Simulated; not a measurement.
# Y2B2O7, r2SCAN: a self-consistent calculation at fixed positions

Program: an electronic-structure code (development build), plane waves with its own PAW datasets. The cell is a known structure type with other elements put in, then strained and with its atoms displaced. It was generated, and needn't be a real material.

## Input

Lengths are in Å, energies in eV and positions fractional. Keys for the starting density, mixing and convergence are left out.

```yaml
crystal:
  lattice:
    - [3.358327, 4.267893, 0.089781]
    - [3.216096, -4.158854, 0.085928]
    - [0.799658, 0.013236, -4.248948]
  atoms:
    - { symbol: "Y", position: [0.305989, 0.657817, 0.990673] }
    - { symbol: "Y", position: [0.663331, 0.280741, 0.009698] }
    - { symbol: B, position: [0.201294, 0.216873, 0.61388] }
    - { symbol: B, position: [0.783208, 0.803609, 0.417389] }
    - { symbol: O, position: [0.997871, 0.985922, 0.521387] }
    - { symbol: O, position: [0.368297, 0.359897, 0.302787] }
    - { symbol: O, position: [0.581707, 0.57818, 0.733149] }
    - { symbol: O, position: [0.385916, 0.100203, 0.767436] }
    - { symbol: O, position: [0.917613, 0.626648, 0.25091] }
    - { symbol: O, position: [0.650539, 0.915837, 0.215939] }
    - { symbol: O, position: [0.093119, 0.381651, 0.776203] }
kpoints:
  mp_grid: { grid: [4, 4, 4], shift: [0.5, 0.0, 0.0] }
magnetization:
  spin_polarized: false
scf:
  occupations: { method: fermi_dirac }
  lower_state_search: "off"
hamiltonian:
  pseudopotentials: { kind: paw }
  xc: r2scan
basis:
  ecutwfc: 500
```

## Result

- Free energy: -12020.5646 eV per cell, -1092.7786 eV per atom (its zero depends on the PAW datasets)
- Energy extrapolated to zero smearing: -12020.4070 eV per cell
- Valence electrons: 70
- k-points at the start of the run: 32
- Spin: not polarised

Electrons near each atom are the smooth valence density's integral over a sphere (radii in Å: Y 1.40, B 1.15, O 0.95). The spheres may overlap, only waves up to 11 Å⁻¹ are summed, and the values aren't ionic charges.

| Atom | Electrons |
|---|---|
| Y 1 | 9.62 |
| Y 2 | 9.57 |
| B 3 | 4.92 |
| B 4 | 4.70 |
| O 5 | 5.83 |
| O 6 | 5.85 |
| O 7 | 5.83 |
| O 8 | 5.87 |
| O 9 | 5.73 |
| O 10 | 5.97 |
| O 11 | 5.99 |

Long-wave Fourier components of the smooth valence density, as its integral over the cell times exp(-iG·r), in electrons:

| h k l | d, Å | Re | Im |
|---|---|---|---|
| 1 0 0 | 5.225 | -7.07 | -1.40 |
| 0 1 0 | 5.061 | -6.49 | -2.67 |
| 0 0 1 | 4.269 | 6.77 | 1.26 |
| 1 -1 0 | 4.212 | 5.36 | 0.70 |
| 1 0 1 | 3.535 | -0.95 | -1.12 |
| 0 1 1 | 3.482 | -0.71 | -2.06 |
| 1 1 0 | 3.245 | -2.96 | 6.58 |
| 1 0 -1 | 3.116 | -16.7 | 1.47 |
| 0 1 -1 | 3.081 | -13.4 | 0.52 |
| 1 -1 1 | 2.999 | -16.0 | 2.68 |
| 1 -1 -1 | 2.997 | -15.2 | 1.57 |
| 1 1 1 | 2.807 | 16.8 | 4.25 |
| 2 0 0 | 2.613 | 1.89 | -0.66 |
| 2 -1 0 | 2.608 | 4.06 | -0.09 |

This state isn't known to be the ground state.
